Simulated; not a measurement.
# NGeCa3, PBE: a self-consistent calculation at fixed positions

Program: an electronic-structure code (development build), plane waves with its own PAW datasets. The cell is a slab in vacuum. It was generated, and needn't be a real material.

## Input

Lengths are in Å, energies in eV and positions fractional. Keys for the starting density, mixing and convergence are left out.

```yaml
crystal:
  lattice:
    - [4.706231, 0.0, 0.0]
    - [-0.042764, -4.73617, 0.0]
    - [0.0, 0.0, 20.84044264]
  atoms:
    - { symbol: "N", position: [0.515023, 0.488176, 0.55811715] }
    - { symbol: Ge, position: [0.011857, 0.011403, 0.4433104] }
    - { symbol: Ca, position: [0.499431, 0.501151, 0.44188285] }
    - { symbol: Ca, position: [0.491845, 0.968167, 0.55708132] }
    - { symbol: Ca, position: [0.977256, 0.495349, 0.55328069] }
kpoints:
  mp_grid: { grid: [4, 4, 1], shift: [0.5, 0.0, 0.0] }
magnetization:
  spin_polarized: false
scf:
  occupations: { method: fermi_dirac }
hamiltonian:
  pseudopotentials: { kind: paw }
  xc: pbe
basis:
  ecutwfc: 420
```

## Result

- Free energy: -10130.9938 eV per cell, -2026.1988 eV per atom (its zero depends on the PAW datasets)
- Energy extrapolated to zero smearing: -10130.9296 eV per cell
- Valence electrons: 49
- k-points at the start of the run: 8
- Spin: not polarised

Electrons near each atom are the smooth valence density's integral over a sphere (radii in Å: N 1.02, Ge 1.40, Ca 1.40). The spheres may overlap, only waves up to 11 Å⁻¹ are summed, and the values aren't ionic charges.

| Atom | Electrons |
|---|---|
| N 1 | 4.75 |
| Ge 2 | 12.68 |
| Ca 3 | 8.42 |
| Ca 4 | 8.59 |
| Ca 5 | 8.65 |

Long-wave Fourier components of the smooth valence density, as its integral over the cell times exp(-iG·r), in electrons:

| h k l | d, Å | Re | Im |
|---|---|---|---|
| 0 0 1 | 20.840 | -45.4 | 0.07 |
| 0 0 2 | 10.420 | 35.4 | -0.14 |
| 0 0 3 | 6.947 | -21.4 | 0.21 |
| 0 0 4 | 5.210 | 6.31 | -0.28 |
| 0 1 0 | 4.736 | -0.35 | 0.12 |
| 1 0 0 | 4.706 | -0.22 | 0.22 |
| 0 1 1 | 4.618 | -0.26 | -3.27 |
| 0 1 -1 | 4.618 | 0.91 | 3.04 |
| 1 0 1 | 4.590 | -0.60 | -3.65 |
| 1 0 -1 | 4.590 | 0.79 | 3.23 |
| 0 1 2 | 4.312 | 0.82 | 5.85 |
| 0 1 -2 | 4.312 | -1.33 | -5.68 |
| 1 0 2 | 4.289 | 1.51 | 6.38 |
| 1 0 -2 | 4.289 | -1.01 | -6.03 |

This state isn't known to be the ground state.
